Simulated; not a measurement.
# AsRu, a composed functional: a self-consistent calculation at fixed positions

Program: an electronic-structure code (development build), plane waves with its own PAW datasets. The cell is a known structure type with other elements put in, at an estimated volume. It was generated, and needn't be a real material.

## Input

Lengths are in Å, energies in eV and positions fractional. Keys for the starting density, mixing and convergence are left out.

```yaml
crystal:
  lattice:
    - [3.197241, 0.0, 0.0]
    - [0.0, 3.197241, 0.0]
    - [0.0, 0.0, 3.197241]
  atoms:
    - { symbol: As, position: [0.0, 0.0, 0.0] }
    - { symbol: Ru, position: [0.5, 0.5, 0.5] }
kpoints:
  mp_grid: { grid: [6, 6, 6], shift: [0.5, 0.5, 0.5] }
magnetization:
  spin_polarized: false
scf:
  occupations: { method: methfessel_paxton, width: 0.0325 }
  lower_state_search: "off"
hamiltonian:
  pseudopotentials: { kind: paw }
  xc: { exchange: r2scan, correlation: pbe }
basis:
  ecutwfc: 500
```

## Result

- Free energy: -10753.6730 eV per cell, -5376.8365 eV per atom (its zero depends on the PAW datasets)
- Energy extrapolated to zero smearing: -10753.6731 eV per cell
- Valence electrons: 31
- k-points at the start of the run: 10
- Spin: not polarised

Electrons near each atom are the smooth valence density's integral over a sphere (radii in Å: As 1.40, Ru 1.40). The spheres may overlap, only waves up to 11 Å⁻¹ are summed, and the values aren't ionic charges.

| Atom | Electrons |
|---|---|
| As 1 | 14.08 |
| Ru 2 | 14.96 |

Long-wave Fourier components of the smooth valence density, as its integral over the cell times exp(-iG·r), in electrons:

| h k l | d, Å | Re | Im |
|---|---|---|---|
| 0 0 1 | 3.197 | 0.22 | 0.00 |
| 0 1 0 | 3.197 | 0.22 | 0.00 |
| 1 0 0 | 3.197 | 0.22 | 0.00 |
| 0 1 1 | 2.261 | 15.0 | 0.00 |
| 0 1 -1 | 2.261 | 15.0 | 0.00 |
| 1 0 1 | 2.261 | 15.0 | 0.00 |
| 1 0 -1 | 2.261 | 15.0 | 0.00 |
| 1 1 0 | 2.261 | 15.0 | 0.00 |
| 1 -1 0 | 2.261 | 15.0 | 0.00 |
| 1 1 1 | 1.846 | 1.53 | 0.00 |
| 1 1 -1 | 1.846 | 1.53 | 0.00 |
| 1 -1 1 | 1.846 | 1.53 | 0.00 |
| 1 -1 -1 | 1.846 | 1.53 | 0.00 |
| 0 0 2 | 1.599 | 9.15 | 0.00 |

This state isn't known to be the ground state.
